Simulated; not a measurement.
# PtSe2, r2SCAN: a self-consistent calculation at fixed positions

Program: an electronic-structure code (development build), plane waves with its own PAW datasets. The cell is strained, with displaced atoms. It was generated, and needn't be a real material.

## Input

Lengths are in Å, energies in eV and positions fractional. Keys for the starting density, mixing and convergence are left out.

```yaml
crystal:
  lattice:
    - [3.662612, -0.024662, 0.031625]
    - [-1.852663, 3.33028, -0.016708]
    - [0.042988, -0.001405, 4.996152]
  atoms:
    - { symbol: Pt, position: [0.049068, 0.996479, 0.980878] }
    - { symbol: Se, position: [0.34982, 0.619407, 0.268541] }
    - { symbol: Se, position: [0.688403, 0.364535, 0.720026] }
kpoints:
  mp_grid: { grid: [6, 5, 4], shift: [0.0, 0.0, 0.0] }
magnetization:
  spin_polarized: false
scf:
  occupations: { method: fermi_dirac, width: 0.1203 }
  lower_state_search: "off"
hamiltonian:
  pseudopotentials: { kind: paw }
  xc: r2scan
basis:
  ecutwfc: 500
```

## Result

- Free energy: -23494.0412 eV per cell, -7831.3471 eV per atom (its zero depends on the PAW datasets)
- Energy extrapolated to zero smearing: -23494.0179 eV per cell
- Valence electrons: 50
- k-points at the start of the run: 62
- Spin: not polarised

Electrons near each atom are the smooth valence density's integral over a sphere (radii in Å: Pt 1.40, Se 1.40). The spheres may overlap, only waves up to 11 Å⁻¹ are summed, and the values aren't ionic charges.

| Atom | Electrons |
|---|---|
| Pt 1 | 17.10 |
| Se 2 | 15.00 |
| Se 3 | 15.10 |

Long-wave Fourier components of the smooth valence density, as its integral over the cell times exp(-iG·r), in electrons:

| h k l | d, Å | Re | Im |
|---|---|---|---|
| 0 0 1 | 4.996 | 10.5 | 1.61 |
| 0 1 0 | 3.318 | -4.18 | -0.55 |
| 1 -1 0 | 3.224 | 4.43 | -2.62 |
| 1 0 0 | 3.188 | 0.05 | -2.15 |
| 0 1 -1 | 2.764 | -2.45 | -1.17 |
| 0 1 1 | 2.763 | 26.5 | 2.87 |
| 1 -1 1 | 2.728 | 29.5 | -4.76 |
| 1 0 1 | 2.706 | -6.32 | -0.50 |
| 1 -1 -1 | 2.690 | -9.03 | -0.52 |
| 1 0 -1 | 2.670 | 27.2 | -6.94 |
| 0 0 2 | 2.498 | -9.44 | 0.83 |
| 0 1 -2 | 1.996 | 19.9 | -1.68 |
| 0 1 2 | 1.995 | 12.9 | 2.49 |
| 1 -1 2 | 1.989 | 6.08 | -0.55 |

This state isn't known to be the ground state.
